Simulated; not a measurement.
# S2Hf4, HSE06: a self-consistent calculation at fixed positions

Program: an electronic-structure code (development build), plane waves with its own PAW datasets. The cell is a known structure type with other elements put in, then strained and with its atoms displaced. It was generated, and needn't be a real material.

## Input

Lengths are in Å, energies in eV and positions fractional. Keys for the starting density, mixing and convergence are left out.

```yaml
crystal:
  lattice:
    - [-3.448764, 3.438197, 2.788016]
    - [3.412609, -3.465212, 2.77687]
    - [3.415474, 3.431922, -2.820962]
  atoms:
    - { symbol: S, position: [0.267973, 0.252926, 0.967737] }
    - { symbol: S, position: [0.766417, 0.763061, 0.998136] }
    - { symbol: Hf, position: [0.660314, 0.126973, 0.819084] }
    - { symbol: Hf, position: [0.158247, 0.318955, 0.482211] }
    - { symbol: Hf, position: [0.300384, 0.820588, 0.108998] }
    - { symbol: Hf, position: [0.879031, 0.661323, 0.527033] }
kpoints:
  mp_grid: { grid: [3, 3, 2], shift: [0, 0, 0] }
magnetization:
  spin_polarized: false
scf:
  occupations: { method: fermi_dirac, width: 0.13 }
hamiltonian:
  pseudopotentials: { kind: paw }
  xc: hse06
basis:
  ecutwfc: 420
```

## Result

The hybrid ran on the mesh above. Its free energy and density were then corrected to a 4×4×4 mesh, by adding the change that a PBE run showed between the two meshes.

- Free energy: -64694.4802 eV per cell, -10782.4134 eV per atom (its zero depends on the PAW datasets)
- Valence electrons: 116
- k-points at the start of the run: 10
- Spin: not polarised

Electrons near each atom are the smooth valence density's integral over a sphere (radii in Å: S 1.32, Hf 1.40). The spheres may overlap, only waves up to 11 Å⁻¹ are summed, and the values aren't ionic charges.

| Atom | Electrons |
|---|---|
| S 1 | 5.42 |
| S 2 | 5.44 |
| Hf 3 | 23.72 |
| Hf 4 | 23.70 |
| Hf 5 | 23.76 |
| Hf 6 | 23.74 |

Long-wave Fourier components of the smooth valence density, as its integral over the cell times exp(-iG·r), in electrons:

| h k l | d, Å | Re | Im |
|---|---|---|---|
| 1 -1 0 | 4.867 | -18.5 | -1.64 |
| 0 0 1 | 4.819 | -8.59 | 8.19 |
| 0 1 -1 | 4.345 | 11.9 | 3.12 |
| 1 0 -1 | 4.341 | -3.82 | 0.14 |
| 1 0 0 | 4.303 | 8.87 | -5.33 |
| 0 1 0 | 4.286 | 4.03 | 2.69 |
| 1 -1 1 | 3.435 | -29.5 | -2.93 |
| 1 -1 -1 | 3.414 | -29.2 | 6.40 |
| 1 1 -1 | 2.782 | 60.9 | 2.39 |
| 1 -2 1 | 2.698 | 33.8 | -8.18 |
| 2 -1 -1 | 2.696 | -49.8 | 11.2 |
| 0 1 -2 | 2.695 | -51.6 | 5.89 |
| 2 -1 0 | 2.692 | 37.3 | -8.11 |
| 1 0 -2 | 2.689 | 41.5 | -10.5 |

This state isn't known to be the ground state.
